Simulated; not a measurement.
# Ba3Zn3O6, a composed functional: a self-consistent calculation at fixed positions

Program: an electronic-structure code (development build), plane waves with its own PAW datasets. The cell matches entry 2310968 of the Crystallography Open Database, at 1.022 times its volume per atom.

## Input

Lengths are in Å, energies in eV and positions fractional. Keys for the starting density, mixing and convergence are left out.

```yaml
crystal:
  lattice:
    - [2.985072, 5.170294, 0.0]
    - [-2.985072, 5.170294, 0.0]
    - [0.0, 0.0, 6.755821]
  atoms:
    - { symbol: Ba, position: [0.65, 0.35, 0.8333] }
    - { symbol: Ba, position: [0.0, 0.65, 0.16663] }
    - { symbol: Ba, position: [0.35, 0.0, 0.49997] }
    - { symbol: Zn, position: [0.5, 0.5, 0.3333] }
    - { symbol: Zn, position: [0.0, 0.5, 0.66663] }
    - { symbol: Zn, position: [0.5, 0.0, 0.99997] }
    - { symbol: O, position: [0.41, 0.78, 0.15] }
    - { symbol: O, position: [0.81, 0.41, 0.48333] }
    - { symbol: O, position: [0.78, 0.81, 0.81667] }
    - { symbol: O, position: [0.19, 0.22, 0.85] }
    - { symbol: O, position: [0.22, 0.59, 0.51667] }
    - { symbol: O, position: [0.59, 0.19, 0.18333] }
kpoints:
  mp_grid: { grid: [4, 4, 3], shift: [0.0, 0.0, 0.0] }
magnetization:
  spin_polarized: false
scf:
  occupations: { method: cold, width: 0.0508 }
  lower_state_search: "off"
hamiltonian:
  pseudopotentials: { kind: paw }
  xc: { exchange: { rpw86: 0.74, slater: 0.26 }, correlation: pbesol }
basis:
  ecutwfc: 420
```

## Result

- Free energy: -31192.8788 eV per cell, -2599.4066 eV per atom (its zero depends on the PAW datasets)
- Energy extrapolated to zero smearing: -31192.8788 eV per cell
- Valence electrons: 102
- k-points at the start of the run: 10
- Spin: not polarised

Electrons near each atom are the smooth valence density's integral over a sphere (radii in Å: Ba 1.40, Zn 1.40, O 0.95). The spheres may overlap, only waves up to 11 Å⁻¹ are summed, and the values aren't ionic charges.

| Atom | Electrons |
|---|---|
| Ba 1 | 7.38 |
| Ba 2 | 7.38 |
| Ba 3 | 7.38 |
| Zn 4 | 12.24 |
| Zn 5 | 12.24 |
| Zn 6 | 12.24 |
| O 7 | 5.65 |
| O 8 | 5.65 |
| O 9 | 5.65 |
| O 10 | 5.65 |
| O 11 | 5.65 |
| O 12 | 5.65 |

Long-wave Fourier components of the smooth valence density, as its integral over the cell times exp(-iG·r), in electrons:

| h k l | d, Å | Re | Im |
|---|---|---|---|
| 0 1 0 | 5.170 | -14.7 | 0.00 |
| 1 0 0 | 5.170 | -14.7 | 0.00 |
| 1 1 0 | 5.170 | -14.7 | 0.00 |
| 0 1 1 | 4.106 | 28.9 | 0.00 |
| 0 1 -1 | 4.106 | 16.1 | 0.00 |
| 1 0 1 | 4.106 | -14.4 | 25.0 |
| 1 0 -1 | 4.106 | -8.06 | -14.0 |
| 1 1 1 | 4.106 | -8.06 | -14.0 |
| 1 1 -1 | 4.106 | -14.4 | 25.0 |
| 1 2 0 | 2.985 | -18.1 | -5.74 |
| 1 -1 0 | 2.985 | -18.1 | -5.74 |
| 2 1 0 | 2.985 | -18.1 | 5.74 |
| 0 1 2 | 2.828 | 18.6 | 0.01 |
| 0 1 -2 | 2.828 | 3.81 | -0.01 |

This state isn't known to be the ground state.
